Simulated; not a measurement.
# PLiS4Zn, r2SCAN: a self-consistent calculation at fixed positions

Program: an electronic-structure code (development build), plane waves with its own PAW datasets. The cell matches entry 1531663 of the Crystallography Open Database, at 1.031 times its volume per atom.

## Input

Lengths are in Å, energies in eV and positions fractional. Keys for the starting density, mixing and convergence are left out.

```yaml
crystal:
  lattice:
    - [0.0, 5.796276, 0.0]
    - [5.796276, 0.0, 0.0]
    - [2.898138, 2.898138, -4.502266]
  atoms:
    - { symbol: P, position: [0.75, 0.25, 0.5] }
    - { symbol: Li, position: [0.5, 0.5, 0.0] }
    - { symbol: S, position: [0.412, 0.9223, 0.7304] }
    - { symbol: S, position: [0.0777, 0.1424, 0.2696] }
    - { symbol: S, position: [0.8576, 0.3473, 0.7304] }
    - { symbol: S, position: [0.6527, 0.588, 0.2696] }
    - { symbol: Zn, position: [0.0, 0.0, 0.0] }
kpoints:
  mp_grid: { grid: [4, 4, 4], shift: [0.0, 0.0, 0.0] }
magnetization:
  spin_polarized: false
scf:
  occupations: { method: fermi_dirac, width: 0.0447 }
  lower_state_search: "off"
hamiltonian:
  pseudopotentials: { kind: paw }
  xc: r2scan
basis:
  ecutwfc: 500
```

## Result

- Free energy: -7918.7569 eV per cell, -1131.2510 eV per atom (its zero depends on the PAW datasets)
- Energy extrapolated to zero smearing: -7918.7569 eV per cell
- Valence electrons: 44
- k-points at the start of the run: 14
- Spin: not polarised

Electrons near each atom are the smooth valence density's integral over a sphere (radii in Å: P 1.39, Li 1.40, S 1.32, Zn 1.40). The spheres may overlap, only waves up to 11 Å⁻¹ are summed, and the values aren't ionic charges.

| Atom | Electrons |
|---|---|
| P 1 | 5.46 |
| Li 2 | 2.84 |
| S 3 | 5.48 |
| S 4 | 5.48 |
| S 5 | 5.48 |
| S 6 | 5.48 |
| Zn 7 | 11.35 |

Long-wave Fourier components of the smooth valence density, as its integral over the cell times exp(-iG·r), in electrons:

| h k l | d, Å | Re | Im |
|---|---|---|---|
| 0 1 0 | 4.874 | 8.21 | -5.81 |
| 0 1 1 | 4.874 | 8.21 | 5.81 |
| 1 0 0 | 4.874 | 8.21 | 5.81 |
| 1 0 1 | 4.874 | 8.21 | -5.81 |
| 0 0 1 | 4.502 | 7.07 | 0.00 |
| 1 1 1 | 4.099 | 8.51 | 0.00 |
| 1 -1 0 | 4.099 | 8.51 | 0.00 |
| 1 1 0 | 3.031 | 12.0 | -10.1 |
| 1 1 2 | 3.031 | 12.0 | 10.1 |
| 1 -1 1 | 3.031 | 12.0 | -10.1 |
| 1 -1 -1 | 3.031 | 12.0 | 10.1 |
| 0 2 1 | 2.898 | 2.54 | 0.00 |
| 2 0 1 | 2.898 | 2.54 | 0.00 |
| 0 1 2 | 2.665 | 5.89 | -0.04 |

This state isn't known to be the ground state.
